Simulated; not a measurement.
# O6Na4K2B2, a composed functional: a self-consistent calculation at fixed positions

Program: an electronic-structure code (development build), plane waves with its own PAW datasets. The cell is strained, with displaced atoms. It was generated, and needn't be a real material.

## Input

Lengths are in Å, energies in eV and positions fractional. Keys for the starting density, mixing and convergence are left out.

```yaml
crystal:
  lattice:
    - [6.148922, -0.067146, -0.020434]
    - [-0.062287, 5.715228, 0.044934]
    - [-0.018841, 0.044662, 5.756265]
  atoms:
    - { symbol: O, position: [0.250698, 0.748847, 0.039182] }
    - { symbol: O, position: [0.74897, 0.249388, 0.96098] }
    - { symbol: Na, position: [0.475961, 0.749832, 0.366231] }
    - { symbol: Na, position: [0.023928, 0.755148, 0.371142] }
    - { symbol: Na, position: [0.975832, 0.254427, 0.629473] }
    - { symbol: Na, position: [0.519658, 0.251599, 0.63336] }
    - { symbol: O, position: [0.252194, 0.962219, 0.654832] }
    - { symbol: O, position: [0.251562, 0.539013, 0.655823] }
    - { symbol: O, position: [0.752527, 0.03147, 0.346625] }
    - { symbol: O, position: [0.746704, 0.466207, 0.347454] }
    - { symbol: K, position: [0.746023, 0.749487, 0.918608] }
    - { symbol: K, position: [0.25223, 0.257506, 0.076641] }
    - { symbol: B, position: [0.250887, 0.753367, 0.797313] }
    - { symbol: B, position: [0.751792, 0.249794, 0.205443] }
kpoints:
  mp_grid: { grid: [3, 3, 3], shift: [0.5, 0.5, 0.0] }
magnetization:
  spin_polarized: false
scf:
  occupations: { method: fermi_dirac }
  lower_state_search: "off"
hamiltonian:
  pseudopotentials: { kind: paw }
  xc:
    exchange: { pbe: { weight: 1.0, kappa: 0.838, mu: 0.2023 } }
    correlation: lyp
basis:
  ecutwfc: 420
```

## Result

- Free energy: -12738.0339 eV per cell, -909.8596 eV per atom (its zero depends on the PAW datasets)
- Energy extrapolated to zero smearing: -12738.0339 eV per cell
- Valence electrons: 96
- k-points at the start of the run: 14
- Spin: not polarised

Electrons near each atom are the smooth valence density's integral over a sphere (radii in Å: O 0.95, Na 1.40, K 1.40, B 1.15). The spheres may overlap, only waves up to 11 Å⁻¹ are summed, and the values aren't ionic charges.

| Atom | Electrons |
|---|---|
| O 1 | 5.81 |
| O 2 | 5.79 |
| Na 3 | 8.44 |
| Na 4 | 8.43 |
| Na 5 | 8.42 |
| Na 6 | 8.43 |
| O 7 | 5.78 |
| O 8 | 5.75 |
| O 9 | 5.75 |
| O 10 | 5.74 |
| K 11 | 7.83 |
| K 12 | 7.84 |
| B 13 | 4.69 |
| B 14 | 4.45 |

Long-wave Fourier components of the smooth valence density, as its integral over the cell times exp(-iG·r), in electrons:

| h k l | d, Å | Re | Im |
|---|---|---|---|
| 1 0 0 | 6.148 | -0.54 | -0.21 |
| 0 0 1 | 5.756 | -9.50 | 0.29 |
| 0 1 0 | 5.714 | -0.37 | 0.42 |
| 1 -1 0 | 4.231 | -10.3 | 0.33 |
| 1 0 -1 | 4.215 | -9.80 | 0.02 |
| 1 0 1 | 4.188 | 8.85 | -0.27 |
| 1 1 0 | 4.141 | 10.8 | 0.16 |
| 0 1 1 | 4.087 | 11.2 | -0.49 |
| 0 1 -1 | 4.024 | -11.8 | 0.00 |
| 1 -1 -1 | 3.435 | 4.23 | 0.87 |
| 1 -1 1 | 3.384 | 4.89 | 0.00 |
| 1 1 1 | 3.372 | -4.84 | -0.15 |
| 1 1 -1 | 3.350 | -4.85 | 0.67 |
| 2 0 0 | 3.074 | -14.9 | 0.46 |

This state isn't known to be the ground state.
